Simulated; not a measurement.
# BaMg2Lu2Ge2, RPBE with spin-orbit coupling: a self-consistent calculation at fixed positions

Program: an electronic-structure code (development build), plane waves with its own PAW datasets. The cell is a known structure type with other elements put in, then strained and with its atoms displaced. It was generated, and needn't be a real material.

## Input

Lengths are in Å, energies in eV and positions fractional. Keys for the starting density, mixing and convergence are left out.

```yaml
crystal:
  lattice:
    - [4.899903, -0.000579, 0.004603]
    - [-2.450452, 4.26954, -0.029738]
    - [0.009039, -2.906082, 9.25241]
  atoms:
    - { symbol: Ba, position: [0.924306, 0.989544, 0.011644] }
    - { symbol: Mg, position: [0.912508, 0.827668, 0.626496] }
    - { symbol: Mg, position: [0.107136, 0.268201, 0.372467] }
    - { symbol: Lu, position: [0.418482, 0.872258, 0.29312] }
    - { symbol: Lu, position: [0.580896, 0.122914, 0.736517] }
    - { symbol: Ge, position: [0.771002, 0.524074, 0.2966] }
    - { symbol: Ge, position: [0.201146, 0.413464, 0.703714] }
kpoints:
  mp_grid: { grid: [4, 5, 2], shift: [0.0, 0.5, 0.0] }
magnetization:
  noncollinear: true
  spin_orbit: true
scf:
  occupations: { method: fermi_dirac }
hamiltonian:
  pseudopotentials: { kind: paw_fr }
  xc: rpbe
basis:
  ecutwfc: 420
```

## Result

- Free energy: -47941.8868 eV per cell, -6848.8410 eV per atom (its zero depends on the PAW datasets)
- Energy extrapolated to zero smearing: -47941.7946 eV per cell
- Valence electrons: 108
- k-points at the start of the run: 22
- Spin: spinor wavefunctions, with every site's spin moment under 0.01 μB

Electrons near each atom are the smooth valence density's integral over a sphere (radii in Å: Ba 1.40, Mg 1.40, Lu 1.40, Ge 1.40). The spheres may overlap, only waves up to 11 Å⁻¹ are summed, and the values aren't ionic charges.

| Atom | Electrons |
|---|---|
| Ba 1 | 7.39 |
| Mg 2 | 9.09 |
| Mg 3 | 9.01 |
| Lu 4 | 22.92 |
| Lu 5 | 22.94 |
| Ge 6 | 12.99 |
| Ge 7 | 13.02 |

Long-wave Fourier components of the smooth valence density, as its integral over the cell times exp(-iG·r), in electrons:

| h k l | d, Å | Re | Im |
|---|---|---|---|
| 0 0 1 | 9.233 | -20.6 | 0.11 |
| 0 0 2 | 4.617 | -52.5 | 6.32 |
| 0 1 -1 | 4.227 | -19.9 | -5.90 |
| 1 0 0 | 4.197 | -12.0 | 2.03 |
| 1 -1 0 | 4.196 | -19.5 | 5.16 |
| 1 -1 1 | 4.072 | 0.18 | 2.35 |
| 1 0 -1 | 4.068 | 4.63 | 3.31 |
| 0 1 0 | 4.065 | 15.3 | -4.27 |
| 0 1 -2 | 3.655 | -4.77 | 6.64 |
| 1 0 1 | 3.614 | -4.37 | 5.42 |
| 1 -1 -1 | 3.609 | 5.00 | -3.94 |
| 1 -1 2 | 3.385 | 31.6 | -8.40 |
| 1 0 -2 | 3.380 | 25.0 | 8.06 |
| 0 1 1 | 3.361 | 25.1 | 4.41 |

This state isn't known to be the ground state.
